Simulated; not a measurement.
# IrCo3, LDA: a self-consistent calculation at fixed positions

Program: an electronic-structure code (development build), plane waves with its own PAW datasets. The cell is a known structure type with other elements put in, then strained and with its atoms displaced. It was generated, and needn't be a real material.

## Input

Lengths are in Å, energies in eV and positions fractional. Keys for the starting density, mixing and convergence are left out.

```yaml
crystal:
  lattice:
    - [3.523745, 0.019734, 0.050628]
    - [0.019734, 3.593459, 0.060821]
    - [0.050628, 0.060821, 3.731055]
  atoms:
    - { symbol: Ir, position: [0.99639, 0.994741, 0.999342] }
    - { symbol: Co, position: [0.011635, 0.512687, 0.507359] }
    - { symbol: Co, position: [0.484909, 0.007269, 0.49214] }
    - { symbol: Co, position: [0.506522, 0.49729, 0.007576] }
kpoints:
  mp_grid: { grid: [5, 5, 5], shift: [0.0, 0.0, 0.5] }
magnetization:
  spin_polarized: false
scf:
  occupations: { method: fermi_dirac }
  lower_state_search: "off"
hamiltonian:
  pseudopotentials: { kind: paw }
  xc: lda
basis:
  ecutwfc: 420
```

## Result

- Free energy: -26851.1923 eV per cell, -6712.7981 eV per atom (its zero depends on the PAW datasets)
- Energy extrapolated to zero smearing: -26851.0480 eV per cell
- Valence electrons: 68
- k-points at the start of the run: 63
- Spin: not polarised

Electrons near each atom are the smooth valence density's integral over a sphere (radii in Å: Ir 1.40, Co 1.39). The spheres may overlap, only waves up to 11 Å⁻¹ are summed, and the values aren't ionic charges.

| Atom | Electrons |
|---|---|
| Ir 1 | 16.22 |
| Co 2 | 17.04 |
| Co 3 | 17.05 |
| Co 4 | 17.11 |

Long-wave Fourier components of the smooth valence density, as its integral over the cell times exp(-iG·r), in electrons:

| h k l | d, Å | Re | Im |
|---|---|---|---|
| 0 0 1 | 3.728 | -2.00 | -0.66 |
| 0 1 0 | 3.592 | -2.10 | 0.62 |
| 1 0 0 | 3.523 | -2.15 | -1.47 |
| 0 1 1 | 2.631 | -3.21 | -0.84 |
| 1 0 1 | 2.597 | -3.15 | 4.31 |
| 0 1 -1 | 2.545 | -3.16 | 0.20 |
| 1 1 0 | 2.528 | -3.11 | 1.36 |
| 1 0 -1 | 2.526 | -3.25 | 0.90 |
| 1 -1 0 | 2.502 | -3.18 | -2.41 |
| 1 1 1 | 2.136 | 36.2 | -1.34 |
| 1 -1 -1 | 2.081 | 35.5 | 1.22 |
| 1 -1 1 | 2.074 | 35.2 | 0.39 |
| 1 1 -1 | 2.052 | 35.0 | -0.50 |
| 0 0 2 | 1.864 | 31.6 | -0.75 |

This state isn't known to be the ground state.
